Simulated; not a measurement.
# Ca2Au4S8, BLYP: a self-consistent calculation at fixed positions

Program: an electronic-structure code (development build), plane waves with its own PAW datasets. The cell is a slab in vacuum. It was generated, and needn't be a real material.

## Input

Lengths are in Å, energies in eV and positions fractional. Keys for the starting density, mixing and convergence are left out.

```yaml
crystal:
  lattice:
    - [6.973369, 0.0, 0.0]
    - [3.661405, 6.630487, 0.0]
    - [0.0, 0.0, 22.17789085]
  atoms:
    - { symbol: Ca, position: [0.943556, 0.726077, 0.59532517] }
    - { symbol: Ca, position: [0.904112, 0.847008, 0.38326458] }
    - { symbol: Au, position: [0.255884, 0.062475, 0.61673542] }
    - { symbol: Au, position: [0.364641, 0.315044, 0.47678423] }
    - { symbol: Au, position: [0.391059, 0.773584, 0.49109596] }
    - { symbol: Au, position: [0.916713, 0.284524, 0.48325724] }
    - { symbol: S, position: [0.267098, 0.293606, 0.57291678] }
    - { symbol: S, position: [0.222163, 0.597659, 0.47956317] }
    - { symbol: S, position: [0.164747, 0.999193, 0.41615122] }
    - { symbol: S, position: [0.840359, 0.445331, 0.3914056] }
    - { symbol: S, position: [0.49473, 0.265292, 0.38610246] }
    - { symbol: S, position: [0.605159, 0.929949, 0.49177787] }
    - { symbol: S, position: [0.630249, 0.565581, 0.5434967] }
    - { symbol: S, position: [0.887378, 0.143887, 0.55889086] }
kpoints:
  mp_grid: { grid: [3, 3, 1], shift: [0.0, 0.5, 0.0] }
magnetization:
  spin_polarized: false
scf:
  occupations: { method: fermi_dirac }
  lower_state_search: "off"
hamiltonian:
  pseudopotentials: { kind: paw }
  xc: blyp
efield:
  axis: 3
  dipole_correction: true
  amplitude: -0.194
basis:
  ecutwfc: 420
```

## Result

- Free energy: -63597.7983 eV per cell, -4542.6999 eV per atom (its zero depends on the PAW datasets)
- Energy extrapolated to zero smearing: -63597.6381 eV per cell
- Valence electrons: 144
- k-points at the start of the run: 5
- Spin: not polarised

Electrons near each atom are the smooth valence density's integral over a sphere (radii in Å: Ca 1.40, Au 1.40, S 1.32). The spheres may overlap, only waves up to 11 Å⁻¹ are summed, and the values aren't ionic charges.

| Atom | Electrons |
|---|---|
| Ca 1 | 8.28 |
| Ca 2 | 8.33 |
| Au 3 | 18.02 |
| Au 4 | 18.72 |
| Au 5 | 18.55 |
| Au 6 | 18.25 |
| S 7 | 5.87 |
| S 8 | 6.56 |
| S 9 | 5.35 |
| S 10 | 5.19 |
| S 11 | 5.35 |
| S 12 | 5.36 |
| S 13 | 5.76 |
| S 14 | 5.63 |

Long-wave Fourier components of the smooth valence density, as its integral over the cell times exp(-iG·r), in electrons:

| h k l | d, Å | Re | Im |
|---|---|---|---|
| 0 0 1 | 22.178 | -128 | 0.52 |
| 0 0 2 | 11.089 | 88.2 | 0.39 |
| 0 0 3 | 7.393 | -43.7 | -3.58 |
| 0 1 0 | 6.630 | 8.66 | -15.7 |
| 0 1 1 | 6.353 | -3.96 | 22.5 |
| 0 1 -1 | 6.353 | -4.76 | 5.99 |
| 1 1 0 | 6.238 | -3.49 | -17.7 |
| 1 0 0 | 6.104 | 1.16 | -24.1 |
| 1 1 1 | 6.005 | 11.8 | 8.96 |
| 1 1 -1 | 6.005 | -9.60 | 23.8 |
| 1 0 1 | 5.886 | 12.3 | 22.0 |
| 1 0 -1 | 5.886 | -9.68 | 20.4 |
| 0 1 2 | 5.691 | -5.45 | -22.5 |
| 0 1 -2 | 5.691 | -6.47 | 0.95 |

This state isn't known to be the ground state.
